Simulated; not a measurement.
# Nb6Tl2, a composed functional: a self-consistent calculation at fixed positions

Program: an electronic-structure code (development build), plane waves with its own PAW datasets. The cell is strained, with displaced atoms. It was generated, and needn't be a real material.

## Input

Lengths are in Å, energies in eV and positions fractional. Keys for the starting density, mixing and convergence are left out.

```yaml
crystal:
  lattice:
    - [5.21585, 0.061155, 0.081202]
    - [0.061155, 5.19305, 0.007156]
    - [0.081202, 0.007156, 5.268828]
  atoms:
    - { symbol: Nb, position: [0.251803, 0.994735, 0.482044] }
    - { symbol: Nb, position: [0.519186, 0.75269, 0.008575] }
    - { symbol: Nb, position: [0.770474, 0.974252, 0.485453] }
    - { symbol: Nb, position: [0.477191, 0.257202, 0.014731] }
    - { symbol: Nb, position: [0.998015, 0.477518, 0.761161] }
    - { symbol: Nb, position: [0.012481, 0.494368, 0.234894] }
    - { symbol: Tl, position: [0.01598, 0.991723, 0.97037] }
    - { symbol: Tl, position: [0.499195, 0.504139, 0.495733] }
kpoints:
  mp_grid: { grid: [4, 4, 4], shift: [0.0, 0.0, 0.5] }
magnetization:
  spin_polarized: false
scf:
  occupations: { method: fermi_dirac }
  lower_state_search: "off"
hamiltonian:
  pseudopotentials: { kind: paw }
  xc: { exchange: rpw86, correlation: pbe }
basis:
  ecutwfc: 420
```

## Result

- Free energy: -50604.0352 eV per cell, -6325.5044 eV per atom (its zero depends on the PAW datasets)
- Energy extrapolated to zero smearing: -50603.8849 eV per cell
- Valence electrons: 104
- k-points at the start of the run: 32
- Spin: not polarised

Electrons near each atom are the smooth valence density's integral over a sphere (radii in Å: Nb 1.40, Tl 1.40). The spheres may overlap, only waves up to 11 Å⁻¹ are summed, and the values aren't ionic charges.

| Atom | Electrons |
|---|---|
| Nb 1 | 11.57 |
| Nb 2 | 11.55 |
| Nb 3 | 11.52 |
| Nb 4 | 11.56 |
| Nb 5 | 11.55 |
| Nb 6 | 11.57 |
| Tl 7 | 11.81 |
| Tl 8 | 11.75 |

Long-wave Fourier components of the smooth valence density, as its integral over the cell times exp(-iG·r), in electrons:

| h k l | d, Å | Re | Im |
|---|---|---|---|
| 0 0 1 | 5.267 | 1.60 | -1.99 |
| 1 0 0 | 5.213 | 1.32 | -2.09 |
| 0 1 0 | 5.192 | -0.36 | 1.00 |
| 1 0 1 | 3.764 | -0.38 | 2.00 |
| 1 1 0 | 3.723 | -1.93 | -1.48 |
| 0 1 1 | 3.701 | -0.87 | -1.32 |
| 0 1 -1 | 3.693 | -2.16 | -1.66 |
| 1 0 -1 | 3.649 | 1.34 | -3.88 |
| 1 -1 0 | 3.636 | 4.53 | 0.76 |
| 1 1 1 | 3.074 | -1.32 | 1.10 |
| 1 -1 1 | 3.021 | -1.33 | 0.05 |
| 1 1 -1 | 3.007 | -4.34 | -1.52 |
| 1 -1 -1 | 2.965 | -0.65 | -1.50 |
| 0 0 2 | 2.634 | 22.8 | 2.82 |

This state isn't known to be the ground state.
